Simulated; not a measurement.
# RbHgF3Tb3InN, PBE: a self-consistent calculation at fixed positions

Program: an electronic-structure code (development build), plane waves with its own PAW datasets. The cell is a stack of two films. It was generated, and needn't be a real material.

## Input

Lengths are in Å, energies in eV and positions fractional. Keys for the starting density, mixing and convergence are left out.

```yaml
crystal:
  lattice:
    - [4.681897, -0.085068, -0.003655]
    - [0.085068, -4.749462, 0.126388]
    - [-0.007964, -0.275405, 10.760129]
  atoms:
    - { symbol: Rb, position: [0.135378, 0.352302, 0.301052] }
    - { symbol: Hg, position: [0.614904, 0.830016, 0.1053] }
    - { symbol: F, position: [0.662941, 0.341359, 0.094387] }
    - { symbol: F, position: [0.125783, 0.797887, 0.110865] }
    - { symbol: F, position: [0.674761, 0.812761, 0.301377] }
    - { symbol: Tb, position: [0.899148, 0.229563, 0.834483] }
    - { symbol: Tb, position: [0.942264, 0.703582, 0.576087] }
    - { symbol: Tb, position: [0.393991, 0.246296, 0.570365] }
    - { symbol: In, position: [0.404932, 0.736378, 0.82237] }
    - { symbol: "N", position: [0.933536, 0.228425, 0.56768] }
kpoints:
  mp_grid: { grid: [4, 4, 2], shift: [0.5, 0.0, 0.0] }
magnetization:
  spin_polarized: false
scf:
  occupations: { method: fermi_dirac }
  lower_state_search: "off"
hamiltonian:
  pseudopotentials: { kind: paw }
  xc: pbe
basis:
  ecutwfc: 420
```

## Result

- Free energy: -55307.0957 eV per cell, -5530.7096 eV per atom (its zero depends on the PAW datasets)
- Energy extrapolated to zero smearing: -55305.8928 eV per cell
- Valence electrons: 125
- k-points at the start of the run: 16
- Spin: not polarised

Electrons near each atom are the smooth valence density's integral over a sphere (radii in Å: Rb 1.40, Hg 1.40, F 0.96, Tb 1.40, In 1.40, N 1.02). The spheres may overlap, only waves up to 11 Å⁻¹ are summed, and the values aren't ionic charges.

| Atom | Electrons |
|---|---|
| Rb 1 | 7.46 |
| Hg 2 | 18.48 |
| F 3 | 6.63 |
| F 4 | 6.63 |
| F 5 | 6.66 |
| Tb 6 | 16.75 |
| Tb 7 | 16.98 |
| Tb 8 | 17.06 |
| In 9 | 11.44 |
| N 10 | 4.81 |

Long-wave Fourier components of the smooth valence density, as its integral over the cell times exp(-iG·r), in electrons:

| h k l | d, Å | Re | Im |
|---|---|---|---|
| 0 0 1 | 10.749 | -0.87 | 10.3 |
| 0 0 2 | 5.375 | 4.87 | -27.7 |
| 0 1 0 | 4.742 | 2.61 | 6.18 |
| 1 0 0 | 4.680 | 0.15 | 13.6 |
| 0 1 1 | 4.425 | 24.1 | 9.01 |
| 1 0 -1 | 4.295 | -17.9 | 1.70 |
| 1 0 1 | 4.286 | -5.97 | 23.5 |
| 0 1 -1 | 4.258 | -7.21 | 15.9 |
| 0 1 2 | 3.652 | 13.3 | -4.04 |
| 0 0 3 | 3.583 | -28.5 | 10.3 |
| 1 0 -2 | 3.534 | -5.70 | -7.99 |
| 1 0 2 | 3.524 | 2.96 | 8.09 |
| 0 1 -2 | 3.467 | -14.1 | 0.62 |
| 1 1 0 | 3.393 | -12.3 | -1.99 |

This state isn't known to be the ground state.
